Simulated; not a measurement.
# W4Mg4, r2SCAN: a self-consistent calculation at fixed positions

Program: an electronic-structure code (development build), plane waves with its own PAW datasets. The cell is strained, with displaced atoms. It was generated, and needn't be a real material.

## Input

Lengths are in Å, energies in eV and positions fractional. Keys for the starting density, mixing and convergence are left out.

```yaml
crystal:
  lattice:
    - [4.685879, 0.019484, -4.802254]
    - [-0.063343, 5.621508, -0.082305]
    - [4.648982, -0.124235, 4.713385]
  atoms:
    - { symbol: W, position: [0.363498, 0.223451, 0.612052] }
    - { symbol: W, position: [0.880298, 0.180732, 0.100306] }
    - { symbol: W, position: [0.18083, 0.793551, 0.856579] }
    - { symbol: W, position: [0.568416, 0.830141, 0.393231] }
    - { symbol: Mg, position: [0.170356, 0.671306, 0.381102] }
    - { symbol: Mg, position: [0.631925, 0.736713, 0.90252] }
    - { symbol: Mg, position: [0.361267, 0.346457, 0.14348] }
    - { symbol: Mg, position: [0.893551, 0.289374, 0.640028] }
kpoints:
  mp_grid: { grid: [3, 3, 3], shift: [0.0, 0.0, 0.0] }
magnetization:
  spin_polarized: false
scf:
  occupations: { method: fermi_dirac }
  lower_state_search: "off"
hamiltonian:
  pseudopotentials: { kind: paw }
  xc: r2scan
basis:
  ecutwfc: 500
```

## Result

- Free energy: -49273.9718 eV per cell, -6159.2465 eV per atom (its zero depends on the PAW datasets)
- Energy extrapolated to zero smearing: -49273.7770 eV per cell
- Valence electrons: 96
- k-points at the start of the run: 14
- Spin: not polarised

Electrons near each atom are the smooth valence density's integral over a sphere (radii in Å: W 1.40, Mg 1.40). The spheres may overlap, only waves up to 11 Å⁻¹ are summed, and the values aren't ionic charges.

| Atom | Electrons |
|---|---|
| W 1 | 11.78 |
| W 2 | 11.75 |
| W 3 | 11.74 |
| W 4 | 11.82 |
| Mg 5 | 8.80 |
| Mg 6 | 8.66 |
| Mg 7 | 8.71 |
| Mg 8 | 8.63 |

Long-wave Fourier components of the smooth valence density, as its integral over the cell times exp(-iG·r), in electrons:

| h k l | d, Å | Re | Im |
|---|---|---|---|
| 1 0 0 | 6.708 | -5.53 | -9.51 |
| 0 0 1 | 6.616 | -0.81 | 1.59 |
| 0 1 0 | 5.619 | 3.45 | 0.13 |
| 1 0 -1 | 4.756 | 4.69 | 1.97 |
| 1 0 1 | 4.666 | 8.55 | 9.51 |
| 0 1 -1 | 4.363 | 0.70 | -0.46 |
| 1 1 0 | 4.318 | 2.66 | -1.63 |
| 1 -1 0 | 4.297 | -5.17 | 14.4 |
| 0 1 1 | 4.207 | 0.69 | 3.66 |
| 1 1 -1 | 3.685 | 3.08 | -1.18 |
| 1 -1 1 | 3.631 | 21.5 | 0.39 |
| 1 -1 -1 | 3.578 | -2.81 | 3.55 |
| 1 1 1 | 3.550 | 21.9 | -1.73 |
| 2 0 0 | 3.354 | -4.69 | 4.77 |

This state isn't known to be the ground state.
